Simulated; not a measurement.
# Au4I4, r2SCAN: a self-consistent calculation at fixed positions

Program: an electronic-structure code (development build), plane waves with its own PAW datasets. The cell is a known structure type with other elements put in, at an estimated volume. It was generated, and needn't be a real material.

## Input

Lengths are in Å, energies in eV and positions fractional. Keys for the starting density, mixing and convergence are left out.

```yaml
crystal:
  lattice:
    - [-3.70427, 3.70427, 4.938315]
    - [3.70427, -3.70427, 4.938315]
    - [3.70427, 3.70427, -4.938315]
  atoms:
    - { symbol: Au, position: [0.0, 0.0, 0.0] }
    - { symbol: Au, position: [0.0, 0.5, 0.0] }
    - { symbol: Au, position: [0.5, 0.0, 0.5] }
    - { symbol: Au, position: [0.0, 0.0, 0.5] }
    - { symbol: I, position: [0.43, 0.18, 0.25] }
    - { symbol: I, position: [0.18, 0.43, 0.75] }
    - { symbol: I, position: [0.57, 0.82, 0.75] }
    - { symbol: I, position: [0.82, 0.57, 0.25] }
kpoints:
  mp_grid: { grid: [3, 3, 4], shift: [0.5, 0.5, 0.0] }
magnetization:
  spin_polarized: false
scf:
  occupations: { method: methfessel_paxton, width: 0.0132 }
  lower_state_search: "off"
hamiltonian:
  pseudopotentials: { kind: paw }
  xc: r2scan
basis:
  ecutwfc: 500
```

## Result

- Free energy: -82766.4978 eV per cell, -10345.8122 eV per atom (its zero depends on the PAW datasets)
- Energy extrapolated to zero smearing: -82766.4978 eV per cell
- Valence electrons: 144
- k-points at the start of the run: 14
- Spin: not polarised

Electrons near each atom are the smooth valence density's integral over a sphere (radii in Å: Au 1.40, I 1.40). The spheres may overlap, only waves up to 11 Å⁻¹ are summed, and the values aren't ionic charges.

| Atom | Electrons |
|---|---|
| Au 1 | 17.84 |
| Au 2 | 17.84 |
| Au 3 | 17.84 |
| Au 4 | 17.84 |
| I 5 | 15.15 |
| I 6 | 15.15 |
| I 7 | 15.15 |
| I 8 | 15.15 |

Long-wave Fourier components of the smooth valence density, as the integral over the cell of the density times exp(-iG·r), in electrons:

| h k l | d, Å | Re | Im |
|---|---|---|---|
| 0 1 0 | 5.926 | 19.3 | 0.00 |
| 0 1 -1 | 5.926 | -19.3 | 0.00 |
| 1 0 0 | 5.926 | 19.3 | 0.00 |
| 1 0 -1 | 5.926 | 19.3 | 0.00 |
| 1 -1 1 | 3.704 | -47.0 | 0.00 |
| 1 -1 -1 | 3.704 | 47.0 | 0.00 |
| 0 2 -1 | 3.593 | 35.6 | 0.00 |
| 1 1 0 | 3.593 | -35.6 | 0.00 |
| 1 1 -2 | 3.593 | 35.6 | 0.00 |
| 2 0 -1 | 3.593 | -35.6 | 0.00 |
| 0 1 1 | 3.141 | -34.3 | 0.00 |
| 0 1 -2 | 3.141 | 34.3 | 0.00 |
| 1 0 1 | 3.141 | 34.3 | 0.00 |
| 1 -2 1 | 3.141 | 34.3 | 0.00 |

This state isn't known to be the ground state.
